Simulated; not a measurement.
# Al2RhCe, PBE: a self-consistent calculation at fixed positions

Program: an electronic-structure code (development build), plane waves with its own PAW datasets. The cell is a known structure type with other elements put in, then strained and with its atoms displaced. It was generated, and needn't be a real material.

## Input

Lengths are in Å, energies in eV and positions fractional. Keys for the starting density, mixing and convergence are left out.

```yaml
crystal:
  lattice:
    - [-0.061915, 3.440234, 3.391229]
    - [3.314602, 0.035818, 3.293496]
    - [3.377727, 3.405625, -0.027307]
  atoms:
    - { symbol: Al, position: [0.251959, 0.213604, 0.22057] }
    - { symbol: Al, position: [0.759735, 0.77933, 0.786772] }
    - { symbol: Rh, position: [0.011105, 0.01667, 0.9676] }
    - { symbol: Ce, position: [0.515128, 0.463863, 0.546658] }
kpoints:
  mp_grid: { grid: [5, 5, 5], shift: [0.5, 0.0, 0.0] }
magnetization:
  spin_polarized: false
scf:
  occupations: { method: fermi_dirac }
  lower_state_search: "off"
hamiltonian:
  pseudopotentials: { kind: paw }
  xc: pbe
basis:
  ecutwfc: 420
```

## Result

- Free energy: -14054.6012 eV per cell, -3513.6503 eV per atom (its zero depends on the PAW datasets)
- Energy extrapolated to zero smearing: -14054.5054 eV per cell
- Valence electrons: 35
- k-points at the start of the run: 63
- Spin: not polarised

Electrons near each atom are the smooth valence density's integral over a sphere (radii in Å: Al 1.40, Rh 1.40, Ce 1.40). The spheres may overlap, only waves up to 11 Å⁻¹ are summed, and the values aren't ionic charges.

| Atom | Electrons |
|---|---|
| Al 1 | 2.17 |
| Al 2 | 2.20 |
| Rh 3 | 16.11 |
| Ce 4 | 9.57 |

Long-wave Fourier components of the smooth valence density, as its integral over the cell times exp(-iG·r), in electrons:

| h k l | d, Å | Re | Im |
|---|---|---|---|
| 1 0 0 | 3.977 | 6.30 | -0.26 |
| 0 0 1 | 3.923 | 6.77 | 4.58 |
| 1 1 1 | 3.880 | 5.39 | 1.48 |
| 0 1 0 | 3.825 | 6.85 | -2.82 |
| 1 0 1 | 3.405 | 15.3 | -0.50 |
| 0 1 1 | 3.375 | 15.7 | 0.79 |
| 1 1 0 | 3.354 | 15.4 | -1.23 |
| 1 0 -1 | 2.425 | 11.2 | -1.78 |
| 2 1 1 | 2.414 | 11.4 | -1.07 |
| 1 1 2 | 2.398 | 10.8 | 0.74 |
| 1 -1 0 | 2.396 | 11.2 | -0.57 |
| 0 1 -1 | 2.365 | 10.2 | -1.25 |
| 1 2 1 | 2.336 | 10.7 | -0.44 |
| 2 0 1 | 2.067 | 5.41 | 1.28 |

This state isn't known to be the ground state.
